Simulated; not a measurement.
# NaCl, Hartree-Fock: a self-consistent calculation at fixed positions

Program: an electronic-structure code (development build), plane waves with its own PAW datasets. The cell matches entry 2108652 of the Crystallography Open Database, at 1.138 times its volume per atom.

## Input

Lengths are in Å, energies in eV and positions fractional. Keys for the starting density, mixing and convergence are left out.

```yaml
crystal:
  lattice:
    - [0.0, 2.925438, 2.925438]
    - [2.925438, 0.0, 2.925438]
    - [2.925438, 2.925438, 0.0]
  atoms:
    - { symbol: Na, position: [0.0, 0.0, 0.0] }
    - { symbol: Cl, position: [0.5, 0.5, 0.5] }
kpoints:
  mp_grid: { grid: [3, 3, 3], shift: [0, 0, 0] }
magnetization:
  spin_polarized: false
scf:
  occupations: { method: fermi_dirac, width: 0.0385 }
hamiltonian:
  pseudopotentials: { kind: paw }
  xc: hf
basis:
  ecutwfc: 420
```

## Result

The hybrid ran on the mesh above. Its free energy and density were then corrected to a 5×5×5 mesh, by adding the change that a PBE run showed between the two meshes.

- Free energy: -2546.1735 eV per cell, -1273.0867 eV per atom (its zero depends on the PAW datasets)
- Valence electrons: 16
- k-points at the start of the run: 4
- Spin: not polarised

Electrons near each atom are the smooth valence density's integral over a sphere (radii in Å: Na 1.40, Cl 1.28). The spheres may overlap, only waves up to 11 Å⁻¹ are summed, and the values aren't ionic charges.

| Atom | Electrons |
|---|---|
| Na 1 | 8.16 |
| Cl 2 | 6.27 |

Long-wave Fourier components of the smooth valence density, as its integral over the cell times exp(-iG·r), in electrons:

| h k l | d, Å | Re | Im |
|---|---|---|---|
| 0 0 1 | 3.378 | 2.78 | 0.00 |
| 0 1 0 | 3.378 | 2.78 | 0.00 |
| 1 0 0 | 3.378 | 2.78 | 0.00 |
| 1 1 1 | 3.378 | 2.78 | 0.00 |
| 0 1 1 | 2.925 | 10.0 | 0.00 |
| 1 0 1 | 2.925 | 10.0 | 0.00 |
| 1 1 0 | 2.925 | 10.0 | 0.00 |
| 0 1 -1 | 2.069 | 6.99 | 0.00 |
| 1 0 -1 | 2.069 | 6.99 | 0.00 |
| 1 1 2 | 2.069 | 6.99 | 0.00 |
| 1 2 1 | 2.069 | 6.99 | 0.00 |
| 1 -1 0 | 2.069 | 6.99 | 0.00 |
| 2 1 1 | 2.069 | 6.99 | 0.00 |
| 0 1 2 | 1.764 | 4.10 | 0.00 |

This state isn't known to be the ground state.
